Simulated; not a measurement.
# H4O4Pb4Br4, r2SCAN: a self-consistent calculation at fixed positions

Program: an electronic-structure code (development build), plane waves with its own PAW datasets. The cell is strained, with displaced atoms. It was generated, and needn't be a real material.

## Input

Lengths are in Å, energies in eV and positions fractional. Keys for the starting density, mixing and convergence are left out.

```yaml
crystal:
  lattice:
    - [7.453397, 0.139413, -0.056598]
    - [0.077115, 4.117875, -0.025225]
    - [-0.076742, -0.061833, 10.033949]
  atoms:
    - { symbol: H, position: [0.29857, 0.244316, 0.386323] }
    - { symbol: H, position: [0.205017, 0.749518, 0.884791] }
    - { symbol: H, position: [0.80027, 0.259914, 0.113201] }
    - { symbol: H, position: [0.704876, 0.74541, 0.614942] }
    - { symbol: O, position: [0.381666, 0.25091, 0.461553] }
    - { symbol: O, position: [0.125235, 0.756296, 0.962196] }
    - { symbol: O, position: [0.870305, 0.247069, 0.04052] }
    - { symbol: O, position: [0.623268, 0.753289, 0.537351] }
    - { symbol: Pb, position: [0.199154, 0.238797, 0.083314] }
    - { symbol: Pb, position: [0.308658, 0.75587, 0.578065] }
    - { symbol: Pb, position: [0.691998, 0.240469, 0.418924] }
    - { symbol: Pb, position: [0.804616, 0.753009, 0.915861] }
    - { symbol: Br, position: [0.053581, 0.74586, 0.31689] }
    - { symbol: Br, position: [0.4499, 0.249727, 0.817809] }
    - { symbol: Br, position: [0.558322, 0.759082, 0.178178] }
    - { symbol: Br, position: [0.938578, 0.255893, 0.680396] }
kpoints:
  mp_grid: { grid: [3, 5, 2], shift: [0.0, 0.0, 0.5] }
magnetization:
  spin_polarized: false
scf:
  occupations: { method: fermi_dirac }
  lower_state_search: "off"
hamiltonian:
  pseudopotentials: { kind: paw }
  xc: r2scan
total_charge: 1
basis:
  ecutwfc: 500
```

## Result

- Free energy: -61205.6118 eV per cell, -3825.3507 eV per atom (its zero depends on the PAW datasets)
- Energy extrapolated to zero smearing: -61205.5015 eV per cell
- Valence electrons: 111
- k-points at the start of the run: 15
- Spin: not polarised

Electrons near each atom are the smooth valence density's integral over a sphere (radii in Å: H 0.66, O 0.95, Pb 1.40, Br 1.40). The spheres may overlap, only waves up to 11 Å⁻¹ are summed, and the values aren't ionic charges.

| Atom | Electrons |
|---|---|
| H 1 | 1.04 |
| H 2 | 1.00 |
| H 3 | 1.24 |
| H 4 | 1.01 |
| O 5 | 5.83 |
| O 6 | 5.80 |
| O 7 | 5.87 |
| O 8 | 5.81 |
| Pb 9 | 11.72 |
| Pb 10 | 11.75 |
| Pb 11 | 11.75 |
| Pb 12 | 11.73 |
| Br 13 | 6.01 |
| Br 14 | 6.01 |
| Br 15 | 6.01 |
| Br 16 | 6.01 |

Long-wave Fourier components of the smooth valence density, as its integral over the cell times exp(-iG·r), in electrons:

| h k l | d, Å | Re | Im |
|---|---|---|---|
| 0 0 1 | 10.033 | -0.23 | -0.26 |
| 1 0 0 | 7.449 | -1.22 | 0.76 |
| 1 0 -1 | 6.024 | 21.7 | 0.04 |
| 1 0 1 | 5.938 | 20.2 | -0.11 |
| 0 0 2 | 5.016 | 28.5 | -0.12 |
| 1 0 -2 | 4.190 | 16.1 | -0.41 |
| 1 0 2 | 4.132 | -18.0 | -0.39 |
| 0 1 0 | 4.115 | 2.10 | 0.00 |
| 0 1 -1 | 3.824 | 9.81 | 0.57 |
| 0 1 1 | 3.792 | -9.19 | -0.48 |
| 2 0 0 | 3.724 | -17.1 | 0.41 |
| 1 1 0 | 3.660 | -0.09 | 0.27 |
| 1 -1 0 | 3.547 | -0.62 | -0.71 |
| 2 0 -1 | 3.509 | 12.6 | -0.34 |

This state isn't known to be the ground state.
